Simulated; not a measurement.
# SnC3H5Cl3, BLYP: a self-consistent calculation at fixed positions

Program: an electronic-structure code (development build), plane waves with its own PAW datasets. The system is an isolated atom, molecule or cluster in a periodic box.

## Input

Lengths are in Å, energies in eV and positions fractional. Keys for the starting density, mixing and convergence are left out.

```yaml
crystal:
  lattice:
    - [15.862327, 0.0, 0.0]
    - [0.0, 12.961657, 0.0]
    - [0.0, 0.0, 14.550387]
  atoms:
    - { symbol: Sn, position: [0.376826268, 0.420536051, 0.508810486] }
    - { symbol: C, position: [0.486773555, 0.480935426, 0.455051894] }
    - { symbol: C, position: [0.549495618, 0.526877466, 0.509955343] }
    - { symbol: C, position: [0.614415922, 0.569011731, 0.459621411] }
    - { symbol: H, position: [0.298125287, 0.364842306, 0.435728469] }
    - { symbol: Cl, position: [0.369435971, 0.41523461, 0.674994153] }
    - { symbol: Cl, position: [0.490567171, 0.48389737, 0.325005847] }
    - { symbol: H, position: [0.517803861, 0.585891913, 0.563260504] }
    - { symbol: H, position: [0.572500386, 0.462292905, 0.56080658] }
    - { symbol: H, position: [0.642732496, 0.509931597, 0.415818902] }
    - { symbol: Cl, position: [0.701874713, 0.627082249, 0.536555857] }
    - { symbol: H, position: [0.593681973, 0.635157694, 0.411447802] }
kpoints:
  mp_grid: { grid: [1, 1, 1], shift: [0.0, 0.0, 0.0] }
magnetization:
  spin_polarized: false
scf:
  occupations: { method: fixed }
  lower_state_search: "off"
hamiltonian:
  pseudopotentials: { kind: paw }
  xc: blyp
basis:
  ecutwfc: 420
```

## Result

- Free energy: -10127.8036 eV per cell, -843.9836 eV per atom (its zero depends on the PAW datasets)
- Valence electrons: 52
- k-points at the start of the run: 1
- Spin: not polarised

Electrons near each atom are the smooth valence density's integral over a sphere (radii in Å: Sn 1.40, C 1.06, H 0.66, Cl 1.28). The spheres may overlap, only waves up to 11 Å⁻¹ are summed, and the values aren't ionic charges.

| Atom | Electrons |
|---|---|
| Sn 1 | 12.34 |
| C 2 | 4.06 |
| C 3 | 4.87 |
| C 4 | 4.52 |
| H 5 | 0.60 |
| Cl 6 | 6.13 |
| Cl 7 | 6.19 |
| H 8 | 0.76 |
| H 9 | 0.78 |
| H 10 | 0.88 |
| Cl 11 | 6.18 |
| H 12 | 0.81 |

Long-wave Fourier components of the smooth valence density, as its integral over the cell times exp(-iG·r), in electrons:

| h k l | d, Å | Re | Im |
|---|---|---|---|
| 1 0 0 | 15.862 | -37.4 | -3.94 |
| 0 0 1 | 14.550 | -42.0 | -0.09 |
| 0 1 0 | 12.962 | -44.2 | -3.49 |
| 1 0 1 | 10.723 | 33.1 | 3.85 |
| 1 0 -1 | 10.723 | 25.9 | -1.31 |
| 1 1 0 | 10.037 | 19.0 | 8.06 |
| 1 -1 0 | 10.037 | 46.6 | 0.10 |
| 0 1 1 | 9.678 | 37.4 | 2.52 |
| 0 1 -1 | 9.678 | 33.6 | 0.29 |
| 1 1 1 | 8.262 | -18.9 | -9.87 |
| 1 1 -1 | 8.262 | -9.24 | 1.37 |
| 1 -1 1 | 8.262 | -39.3 | 0.20 |
| 1 -1 -1 | 8.262 | -35.9 | 1.02 |
| 2 0 0 | 7.931 | 8.83 | 8.82 |

This state isn't known to be the ground state.
